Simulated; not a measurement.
# In9Ru3Dy3, PBE: a self-consistent calculation at fixed positions

Program: an electronic-structure code (development build), plane waves with its own PAW datasets. The cell is a known structure type with other elements put in, then strained and with its atoms displaced. It was generated, and needn't be a real material.

## Input

Lengths are in Å, energies in eV and positions fractional. Keys for the starting density, mixing and convergence are left out.

```yaml
crystal:
  lattice:
    - [6.977633, -0.132714, -0.022489]
    - [-0.132714, 7.077667, 0.018797]
    - [-0.022489, 0.018797, 6.90929]
  atoms:
    - { symbol: In, position: [0.51204, 0.510123, 0.519787] }
    - { symbol: In, position: [0.231336, 0.189237, 0.238307] }
    - { symbol: In, position: [0.764671, 0.217094, 0.220527] }
    - { symbol: In, position: [0.799312, 0.817879, 0.194144] }
    - { symbol: In, position: [0.212615, 0.799201, 0.207255] }
    - { symbol: In, position: [0.211807, 0.783164, 0.816039] }
    - { symbol: In, position: [0.789431, 0.789324, 0.750285] }
    - { symbol: In, position: [0.770335, 0.211168, 0.77894] }
    - { symbol: In, position: [0.201259, 0.213133, 0.769278] }
    - { symbol: Ru, position: [0.501368, 0.993066, 0.006516] }
    - { symbol: Ru, position: [0.00858, 0.508585, 0.010656] }
    - { symbol: Ru, position: [0.980051, 0.974733, 0.482523] }
    - { symbol: Dy, position: [0.007545, 0.518457, 0.501081] }
    - { symbol: Dy, position: [0.520548, 0.007918, 0.510084] }
    - { symbol: Dy, position: [0.507934, 0.52888, 0.015043] }
kpoints:
  mp_grid: { grid: [3, 3, 3], shift: [0.0, 0.0, 0.0] }
magnetization:
  spin_polarized: false
scf:
  occupations: { method: fermi_dirac }
  lower_state_search: "off"
hamiltonian:
  pseudopotentials: { kind: paw }
  xc: pbe
basis:
  ecutwfc: 420
```

## Result

- Free energy: -99824.9552 eV per cell, -6654.9970 eV per atom (its zero depends on the PAW datasets)
- Energy extrapolated to zero smearing: -99823.7014 eV per cell
- Valence electrons: 225
- k-points at the start of the run: 14
- Spin: not polarised

Electrons near each atom are the smooth valence density's integral over a sphere (radii in Å: In 1.40, Ru 1.40, Dy 1.40). The spheres may overlap, only waves up to 11 Å⁻¹ are summed, and the values aren't ionic charges.

| Atom | Electrons |
|---|---|
| In 1 | 11.39 |
| In 2 | 11.51 |
| In 3 | 11.56 |
| In 4 | 11.66 |
| In 5 | 11.70 |
| In 6 | 11.63 |
| In 7 | 11.63 |
| In 8 | 11.54 |
| In 9 | 11.45 |
| Ru 10 | 15.02 |
| Ru 11 | 14.89 |
| Ru 12 | 15.11 |
| Dy 13 | 17.88 |
| Dy 14 | 17.96 |
| Dy 15 | 17.87 |

Long-wave Fourier components of the smooth valence density, as its integral over the cell times exp(-iG·r), in electrons:

| h k l | d, Å | Re | Im |
|---|---|---|---|
| 0 1 0 | 7.074 | 10.9 | 8.47 |
| 1 0 0 | 6.974 | 4.15 | 4.63 |
| 0 0 1 | 6.909 | 3.19 | -2.08 |
| 1 -1 0 | 5.063 | -16.3 | -1.32 |
| 0 1 1 | 4.956 | -14.4 | 1.18 |
| 0 1 -1 | 4.930 | -14.2 | 8.38 |
| 1 0 -1 | 4.924 | -14.0 | -4.37 |
| 1 0 1 | 4.893 | -17.4 | -5.74 |
| 1 1 0 | 4.875 | -13.3 | 8.61 |
| 1 -1 -1 | 4.100 | -0.68 | 1.70 |
| 1 -1 1 | 4.068 | -7.85 | 1.23 |
| 1 1 -1 | 3.985 | 4.32 | -5.01 |
| 1 1 1 | 3.982 | 6.08 | -11.4 |
| 0 2 0 | 3.537 | 24.3 | -5.76 |

This state isn't known to be the ground state.
